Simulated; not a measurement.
# Lu2Ru4, PBE0: a self-consistent calculation at fixed positions

Program: an electronic-structure code (development build), plane waves with its own PAW datasets. The cell is a known structure type with other elements put in, at an estimated volume. It was generated, and needn't be a real material.

## Input

Lengths are in Å, energies in eV and positions fractional. Keys for the starting density, mixing and convergence are left out.

```yaml
crystal:
  lattice:
    - [0.0, 3.601619, 3.601619]
    - [3.601619, 0.0, 3.601619]
    - [3.601619, 3.601619, 0.0]
  atoms:
    - { symbol: Lu, position: [0.0, 0.0, 0.0] }
    - { symbol: Lu, position: [0.25, 0.25, 0.25] }
    - { symbol: Ru, position: [0.625, 0.625, 0.625] }
    - { symbol: Ru, position: [0.125, 0.625, 0.625] }
    - { symbol: Ru, position: [0.625, 0.625, 0.125] }
    - { symbol: Ru, position: [0.625, 0.125, 0.625] }
kpoints:
  mp_grid: { grid: [3, 3, 3], shift: [0, 0, 0] }
magnetization:
  spin_polarized: false
scf:
  occupations: { method: cold, width: 0.0102 }
hamiltonian:
  pseudopotentials: { kind: paw }
  xc: pbe0
basis:
  ecutwfc: 420
```

## Result

The hybrid ran on the mesh above. Its free energy and density were then corrected to a 4×4×4 mesh, by adding the change that a PBE run showed between the two meshes.

- Free energy: -52980.4403 eV per cell, -8830.0734 eV per atom (its zero depends on the PAW datasets)
- Valence electrons: 114
- k-points at the start of the run: 4
- Spin: not polarised

Electrons near each atom are the smooth valence density's integral over a sphere (radii in Å: Lu 1.40, Ru 1.40). The spheres may overlap, only waves up to 11 Å⁻¹ are summed, and the values aren't ionic charges.

| Atom | Electrons |
|---|---|
| Lu 1 | 23.15 |
| Lu 2 | 23.15 |
| Ru 3 | 15.62 |
| Ru 4 | 15.62 |
| Ru 5 | 15.62 |
| Ru 6 | 15.62 |

Long-wave Fourier components of the smooth valence density, as the integral over the cell of the density times exp(-iG·r), in electrons:

| h k l | d, Å | Re | Im |
|---|---|---|---|
| 0 0 1 | 4.159 | 2.92 | -2.92 |
| 0 1 0 | 4.159 | 2.92 | -2.92 |
| 1 0 0 | 4.159 | 2.92 | -2.92 |
| 1 1 1 | 4.159 | 2.92 | 2.92 |
| 1 2 1 | 2.547 | 30.8 | 0.00 |
| 2 1 1 | 2.547 | 30.8 | 0.00 |
| 0 1 -1 | 2.547 | 30.8 | 0.00 |
| 1 0 -1 | 2.547 | 30.8 | 0.00 |
| 1 1 2 | 2.547 | 30.8 | 0.00 |
| 1 -1 0 | 2.547 | 30.8 | 0.00 |
| 0 1 2 | 2.172 | 22.9 | 22.9 |
| 0 2 1 | 2.172 | 22.9 | 22.9 |
| 1 0 2 | 2.172 | 22.9 | 22.9 |
| 1 1 -1 | 2.172 | 22.9 | -22.9 |

This state isn't known to be the ground state.
